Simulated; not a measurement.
# Pr2Rb2Se8, RPBE: a self-consistent calculation at fixed positions

Program: an electronic-structure code (development build), plane waves with its own PAW datasets. The cell is a known structure type with other elements put in, then strained and with its atoms displaced. It was generated, and needn't be a real material.

## Input

Lengths are in Å, energies in eV and positions fractional. Keys for the starting density, mixing and convergence are left out.

```yaml
crystal:
  lattice:
    - [6.66178, 0.038738, 0.012018]
    - [0.038738, 6.603036, 0.022937]
    - [0.015721, 0.030003, 8.578006]
  atoms:
    - { symbol: Pr, position: [0.250862, 0.249273, 0.501771] }
    - { symbol: Pr, position: [0.748989, 0.748997, 0.501765] }
    - { symbol: Rb, position: [0.251109, 0.247661, 0.995792] }
    - { symbol: Rb, position: [0.757722, 0.746038, 0.001391] }
    - { symbol: Se, position: [0.60957, 0.115316, 0.294806] }
    - { symbol: Se, position: [0.387997, 0.623728, 0.29709] }
    - { symbol: Se, position: [0.896273, 0.385218, 0.292045] }
    - { symbol: Se, position: [0.101762, 0.892867, 0.292404] }
    - { symbol: Se, position: [0.608056, 0.385035, 0.709104] }
    - { symbol: Se, position: [0.396194, 0.890566, 0.704224] }
    - { symbol: Se, position: [0.892017, 0.095076, 0.709863] }
    - { symbol: Se, position: [0.108433, 0.616948, 0.707393] }
kpoints:
  mp_grid: { grid: [3, 3, 2], shift: [0.0, 0.5, 0.5] }
magnetization:
  spin_polarized: false
scf:
  occupations: { method: fermi_dirac }
  lower_state_search: "off"
hamiltonian:
  pseudopotentials: { kind: paw }
  xc: rpbe
basis:
  ecutwfc: 420
```

## Result

- Free energy: -64250.3126 eV per cell, -5354.1927 eV per atom (its zero depends on the PAW datasets)
- Energy extrapolated to zero smearing: -64249.8122 eV per cell
- Valence electrons: 172
- k-points at the start of the run: 9
- Spin: not polarised

Electrons near each atom are the smooth valence density's integral over a sphere (radii in Å: Pr 1.40, Rb 1.40, Se 1.40). The spheres may overlap, only waves up to 11 Å⁻¹ are summed, and the values aren't ionic charges.

| Atom | Electrons |
|---|---|
| Pr 1 | 10.31 |
| Pr 2 | 10.32 |
| Rb 3 | 7.47 |
| Rb 4 | 7.47 |
| Se 5 | 14.89 |
| Se 6 | 14.90 |
| Se 7 | 14.90 |
| Se 8 | 14.90 |
| Se 9 | 14.88 |
| Se 10 | 14.89 |
| Se 11 | 14.87 |
| Se 12 | 14.89 |

Long-wave Fourier components of the smooth valence density, as its integral over the cell times exp(-iG·r), in electrons:

| h k l | d, Å | Re | Im |
|---|---|---|---|
| 0 0 1 | 8.578 | -39.6 | 0.58 |
| 1 0 0 | 6.661 | 0.84 | 0.26 |
| 0 1 0 | 6.603 | 2.46 | 1.22 |
| 1 0 1 | 5.270 | 0.85 | -0.69 |
| 1 0 -1 | 5.252 | 1.08 | 1.61 |
| 0 1 1 | 5.250 | -1.51 | -0.38 |
| 0 1 -1 | 5.215 | 0.05 | -1.32 |
| 1 1 0 | 4.717 | 13.8 | 1.44 |
| 1 -1 0 | 4.662 | -13.0 | -0.47 |
| 0 0 2 | 4.289 | -61.1 | 0.80 |
| 1 1 1 | 4.146 | -8.83 | -0.55 |
| 1 1 -1 | 4.120 | -4.30 | 0.34 |
| 1 -1 -1 | 4.100 | 5.58 | -2.57 |
| 1 -1 1 | 4.092 | 8.08 | 0.92 |

This state isn't known to be the ground state.
